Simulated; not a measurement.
# O2S2Pr2Co2, BLYP: a self-consistent calculation at fixed positions

Program: an electronic-structure code (development build), plane waves with its own PAW datasets. The cell is disordered. It was generated, and needn't be a real material.

## Input

Lengths are in Å, energies in eV and positions fractional. Keys for the starting density, mixing and convergence are left out.

```yaml
crystal:
  lattice:
    - [5.544013, -0.329027, 0.466227]
    - [0.760167, 4.825997, 0.573703]
    - [-0.185895, -0.260737, 4.817303]
  atoms:
    - { symbol: O, position: [0.176591, 0.599514, 0.994695] }
    - { symbol: O, position: [0.315558, 0.286218, 0.967582] }
    - { symbol: S, position: [0.363841, 0.354711, 0.571923] }
    - { symbol: S, position: [0.982374, 0.246124, 0.830113] }
    - { symbol: Pr, position: [0.444567, 0.889452, 0.267175] }
    - { symbol: Pr, position: [0.947369, 0.767702, 0.578094] }
    - { symbol: Co, position: [0.752338, 0.310761, 0.347897] }
    - { symbol: Co, position: [0.611479, 0.483872, 0.895776] }
kpoints:
  mp_grid: { grid: [3, 4, 4], shift: [0.5, 0.0, 0.0] }
magnetization:
  spin_polarized: false
scf:
  occupations: { method: fermi_dirac }
  lower_state_search: "off"
hamiltonian:
  pseudopotentials: { kind: paw }
  xc: blyp
basis:
  ecutwfc: 420
```

## Result

- Free energy: -27123.8871 eV per cell, -3390.4859 eV per atom (its zero depends on the PAW datasets)
- Energy extrapolated to zero smearing: -27123.4987 eV per cell
- Valence electrons: 84
- k-points at the start of the run: 26
- Spin: not polarised

Electrons near each atom are the smooth valence density's integral over a sphere (radii in Å: O 0.95, S 1.32, Pr 1.40, Co 1.39). The spheres may overlap, only waves up to 11 Å⁻¹ are summed, and the values aren't ionic charges.

| Atom | Electrons |
|---|---|
| O 1 | 5.55 |
| O 2 | 5.67 |
| S 3 | 5.59 |
| S 4 | 5.49 |
| Pr 5 | 10.54 |
| Pr 6 | 10.60 |
| Co 7 | 16.58 |
| Co 8 | 16.93 |

Long-wave Fourier components of the smooth valence density, as its integral over the cell times exp(-iG·r), in electrons:

| h k l | d, Å | Re | Im |
|---|---|---|---|
| 1 0 0 | 5.537 | -9.62 | 12.3 |
| 0 1 0 | 4.885 | -20.7 | -10.4 |
| 0 0 1 | 4.816 | 2.97 | -0.90 |
| 1 1 0 | 3.866 | 15.8 | -4.71 |
| 1 0 1 | 3.713 | -5.72 | -3.61 |
| 1 0 -1 | 3.559 | -13.6 | -13.6 |
| 0 1 1 | 3.523 | -15.7 | -11.2 |
| 1 -1 0 | 3.489 | -3.45 | -14.1 |
| 0 1 -1 | 3.342 | -8.15 | 8.72 |
| 1 1 1 | 3.126 | -5.81 | -5.70 |
| 1 1 -1 | 2.915 | 6.99 | -2.10 |
| 1 -1 -1 | 2.840 | 6.15 | -20.1 |
| 1 -1 1 | 2.811 | 13.7 | 23.5 |
| 2 0 0 | 2.769 | -5.72 | -2.94 |

This state isn't known to be the ground state.
